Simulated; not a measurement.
# LiCr, PBE: a self-consistent calculation at fixed positions

Program: an electronic-structure code (development build), plane waves with its own PAW datasets. The cell is a known structure type with other elements put in, at an estimated volume. It was generated, and needn't be a real material.

## Input

Lengths are in Å, energies in eV and positions fractional. Keys for the starting density, mixing and convergence are left out.

```yaml
crystal:
  lattice:
    - [0.0, 2.082709, 2.082709]
    - [2.082709, 0.0, 2.082709]
    - [2.082709, 2.082709, 0.0]
  atoms:
    - { symbol: Li, position: [0.0, 0.0, 0.0] }
    - { symbol: Cr, position: [0.5, 0.5, 0.5] }
kpoints:
  mp_grid: { grid: [7, 7, 7], shift: [0.0, 0.0, 0.0] }
magnetization:
  spin_polarized: false
scf:
  occupations: { method: fermi_dirac, width: 0.0632 }
  lower_state_search: "off"
hamiltonian:
  pseudopotentials: { kind: paw }
  xc: pbe
basis:
  ecutwfc: 420
```

## Result

- Free energy: -3578.5856 eV per cell, -1789.2928 eV per atom (its zero depends on the PAW datasets)
- Energy extrapolated to zero smearing: -3578.5649 eV per cell
- Valence electrons: 17
- k-points at the start of the run: 20
- Spin: not polarised

Electrons near each atom are the smooth valence density's integral over a sphere (radii in Å: Li 1.40, Cr 1.40). The spheres may overlap, only waves up to 11 Å⁻¹ are summed, and the values aren't ionic charges.

| Atom | Electrons |
|---|---|
| Li 1 | 5.15 |
| Cr 2 | 13.67 |

Long-wave Fourier components of the smooth valence density, as its integral over the cell times exp(-iG·r), in electrons:

| h k l | d, Å | Re | Im |
|---|---|---|---|
| 0 0 1 | 2.405 | -6.23 | 0.00 |
| 0 1 0 | 2.405 | -6.23 | 0.00 |
| 1 0 0 | 2.405 | -6.23 | 0.00 |
| 1 1 1 | 2.405 | -6.23 | 0.00 |
| 0 1 1 | 2.083 | 8.36 | 0.00 |
| 1 0 1 | 2.083 | 8.36 | 0.00 |
| 1 1 0 | 2.083 | 8.36 | 0.00 |
| 0 1 -1 | 1.473 | 5.56 | 0.00 |
| 1 0 -1 | 1.473 | 5.56 | 0.00 |
| 1 1 2 | 1.473 | 5.56 | 0.00 |
| 1 2 1 | 1.473 | 5.56 | 0.00 |
| 1 -1 0 | 1.473 | 5.56 | 0.00 |
| 2 1 1 | 1.473 | 5.56 | 0.00 |
| 0 1 2 | 1.256 | -2.17 | 0.00 |

This state isn't known to be the ground state.
